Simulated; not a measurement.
# Al2Ag2Te4, PBE: a self-consistent calculation at fixed positions

Program: an electronic-structure code (development build), plane waves with its own PAW datasets. The cell is strained, with displaced atoms. It was generated, and needn't be a real material.

## Input

Lengths are in Å, energies in eV and positions fractional. Keys for the starting density, mixing and convergence are left out.

```yaml
crystal:
  lattice:
    - [0.010633, 6.2718, 0.036895]
    - [6.247641, 0.010633, 0.059713]
    - [3.073038, 3.106554, -5.813561]
  atoms:
    - { symbol: Al, position: [0.464653, 0.527857, 0.975771] }
    - { symbol: Al, position: [0.197413, 0.747747, 0.503166] }
    - { symbol: Ag, position: [0.038319, 0.010325, 0.934972] }
    - { symbol: Ag, position: [0.769371, 0.225468, 0.46595] }
    - { symbol: Te, position: [0.412292, 0.406515, 0.746043] }
    - { symbol: Te, position: [0.570837, 0.099047, 0.297077] }
    - { symbol: Te, position: [0.853871, 0.859207, 0.775387] }
    - { symbol: Te, position: [0.204956, 0.626865, 0.203822] }
kpoints:
  mp_grid: { grid: [3, 3, 3], shift: [0.0, 0.0, 0.5] }
magnetization:
  spin_polarized: false
scf:
  occupations: { method: methfessel_paxton, width: 0.0412 }
  lower_state_search: "off"
hamiltonian:
  pseudopotentials: { kind: paw }
  xc: pbe
basis:
  ecutwfc: 420
```

## Result

- Free energy: -44174.1315 eV per cell, -5521.7664 eV per atom (its zero depends on the PAW datasets)
- Energy extrapolated to zero smearing: -44174.1315 eV per cell
- Valence electrons: 108
- k-points at the start of the run: 14
- Spin: not polarised

Electrons near each atom are the smooth valence density's integral over a sphere (radii in Å: Al 1.40, Ag 1.40, Te 1.40). The spheres may overlap, only waves up to 11 Å⁻¹ are summed, and the values aren't ionic charges.

| Atom | Electrons |
|---|---|
| Al 1 | 2.91 |
| Al 2 | 2.04 |
| Ag 3 | 18.16 |
| Ag 4 | 18.20 |
| Te 5 | 14.33 |
| Te 6 | 14.27 |
| Te 7 | 14.39 |
| Te 8 | 14.49 |

Long-wave Fourier components of the smooth valence density, as the integral over the cell of the density times exp(-iG·r), in electrons:

| h k l | d, Å | Re | Im |
|---|---|---|---|
| 0 0 1 | 5.861 | 0.77 | 4.34 |
| 0 1 0 | 5.557 | 16.3 | -10.8 |
| 1 0 0 | 5.557 | 5.28 | 7.04 |
| 1 0 1 | 5.503 | 11.7 | -11.6 |
| 0 1 1 | 5.470 | 2.50 | 22.0 |
| 1 1 1 | 4.433 | 0.99 | 1.54 |
| 1 -1 0 | 4.419 | 1.97 | 5.20 |
| 1 1 0 | 3.573 | 31.3 | 35.7 |
| 1 -1 1 | 3.537 | 34.0 | 45.5 |
| 1 -1 -1 | 3.519 | 24.2 | -52.0 |
| 1 1 2 | 3.499 | 21.0 | -28.2 |
| 0 1 -1 | 3.341 | 9.72 | 15.4 |
| 1 0 -1 | 3.334 | 18.0 | -26.7 |
| 1 0 2 | 3.299 | 4.27 | 17.1 |

This state isn't known to be the ground state.
